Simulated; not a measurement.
# VO2Li, ωPBEh: a self-consistent calculation at fixed positions

Program: an electronic-structure code (development build), plane waves with its own PAW datasets. The cell is strained, with displaced atoms. It was generated, and needn't be a real material.

## Input

Lengths are in Å, energies in eV and positions fractional. Keys for the starting density, mixing and convergence are left out.

```yaml
crystal:
  lattice:
    - [2.884607, 0.099283, 0.022637]
    - [-1.356322, 2.431376, -0.062633]
    - [-1.374354, 0.674523, 4.883488]
  atoms:
    - { symbol: V, position: [0.497495, 0.517119, 0.500569], spin: 2.0 }
    - { symbol: O, position: [0.245103, 0.753599, 0.734029] }
    - { symbol: O, position: [0.765336, 0.243336, 0.272299] }
    - { symbol: Li, position: [0.002251, 0.02109, 0.00257] }
kpoints:
  mp_grid: { grid: [7, 7, 4], shift: [0, 0, 0] }
magnetization:
  spin_polarized: true
scf:
  occupations: { method: fermi_dirac }
hamiltonian:
  pseudopotentials: { kind: paw }
  xc: wpbeh
basis:
  ecutwfc: 420
```

## Result

- Free energy: -4256.6703 eV per cell, -1064.1676 eV per atom (its zero depends on the PAW datasets)
- Energy extrapolated to zero smearing: -4256.6703 eV per cell
- Valence electrons: 28
- k-points at the start of the run: 99
- Spin: collinear
- Total spin moment of the cell: about 2.0 μB

Electrons near each atom are the smooth valence density's integral over a sphere (radii in Å: V 1.40, O 0.95, Li 1.40). The spheres may overlap, only waves up to 11 Å⁻¹ are summed, and the values aren't ionic charges. The spin moments are the program's own, from other spheres that don't overlap.

| Atom | Electrons | Spin moment, μB |
|---|---|---|
| V 1 | 13.03 | 1.46 |
| O 2 | 5.82 | 0.03 |
| O 3 | 5.82 | 0.03 |
| Li 4 | 3.39 | 0.00 |

Long-wave Fourier components of the smooth valence density, as its integral over the cell times exp(-iG·r), in electrons:

| h k l | d, Å | Re | Im |
|---|---|---|---|
| 0 0 1 | 4.908 | -9.55 | 0.03 |
| 1 0 0 | 2.527 | -4.98 | -0.15 |
| 0 1 0 | 2.458 | -5.05 | 0.53 |
| 0 0 2 | 2.454 | 1.27 | 0.20 |
| 1 0 -1 | 2.429 | 0.95 | 0.24 |
| 1 -1 -1 | 2.371 | -4.94 | -0.64 |
| 1 -1 0 | 2.321 | 0.98 | 1.34 |
| 0 1 1 | 2.316 | 0.95 | -0.92 |
| 1 0 1 | 2.100 | 14.0 | -0.31 |
| 0 1 -1 | 2.095 | 14.0 | -0.61 |
| 1 -1 -2 | 1.988 | 13.1 | 0.94 |
| 1 0 -2 | 1.941 | -3.07 | -0.10 |
| 1 -1 1 | 1.902 | -2.76 | -0.59 |
| 0 1 2 | 1.856 | -2.68 | 0.34 |

This state isn't known to be the ground state. A hybrid can settle in a wrong state on a partly filled d or f shell, so these values are doubtful.
